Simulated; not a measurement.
# TbBPd3, r2SCAN: a self-consistent calculation at fixed positions

Program: an electronic-structure code (development build), plane waves with its own PAW datasets. The cell is disordered. It was generated, and needn't be a real material.

## Input

Lengths are in Å, energies in eV and positions fractional. Keys for the starting density, mixing and convergence are left out.

```yaml
crystal:
  lattice:
    - [4.172781, 0.25665, 0.042805]
    - [-0.009226, 4.236041, -0.470075]
    - [-1.065869, 0.285068, 3.965666]
  atoms:
    - { symbol: Tb, position: [0.798894, 0.625577, 0.448979] }
    - { symbol: B, position: [0.732191, 0.295572, 0.876798] }
    - { symbol: Pd, position: [0.059073, 0.917778, 0.023945] }
    - { symbol: Pd, position: [0.339939, 0.052982, 0.58122] }
    - { symbol: Pd, position: [0.276312, 0.402659, 0.024081] }
kpoints:
  mp_grid: { grid: [5, 4, 5], shift: [0.5, 0.0, 0.5] }
magnetization:
  spin_polarized: false
scf:
  occupations: { method: gaussian, width: 0.0435 }
  lower_state_search: standard
hamiltonian:
  pseudopotentials: { kind: paw }
  xc: r2scan
basis:
  ecutwfc: 500
```

## Result

- Free energy: -31063.0773 eV per cell, -6212.6155 eV per atom (its zero depends on the PAW datasets)
- Energy extrapolated to zero smearing: -31063.0757 eV per cell
- Valence electrons: 76
- k-points at the start of the run: 51
- Spin: not polarised

Electrons near each atom are the smooth valence density's integral over a sphere (radii in Å: Tb 1.40, B 1.15, Pd 1.40). The spheres may overlap, only waves up to 11 Å⁻¹ are summed, and the values aren't ionic charges.

| Atom | Electrons |
|---|---|
| Tb 1 | 17.17 |
| B 2 | 3.03 |
| Pd 3 | 18.18 |
| Pd 4 | 17.88 |
| Pd 5 | 18.10 |

Long-wave Fourier components of the smooth valence density, as its integral over the cell times exp(-iG·r), in electrons:

| h k l | d, Å | Re | Im |
|---|---|---|---|
| 0 1 0 | 4.254 | 3.54 | 2.45 |
| 1 0 0 | 4.049 | 7.24 | -15.4 |
| 0 0 1 | 3.990 | 3.54 | -0.40 |
| 1 0 -1 | 3.266 | 6.38 | -11.4 |
| 1 1 0 | 3.009 | -11.6 | -0.60 |
| 0 1 -1 | 2.945 | -6.66 | -13.7 |
| 0 1 1 | 2.877 | 3.52 | 1.28 |
| 1 -1 0 | 2.862 | 16.4 | -22.0 |
| 1 1 -1 | 2.669 | 19.1 | 22.2 |
| 1 0 1 | 2.550 | 13.8 | -19.2 |
| 1 -1 -1 | 2.519 | 7.98 | 21.1 |
| 1 1 1 | 2.203 | 21.0 | 16.0 |
| 1 -1 1 | 2.171 | 10.2 | 9.23 |
| 0 2 0 | 2.127 | 12.8 | 1.58 |

This state isn't known to be the ground state.
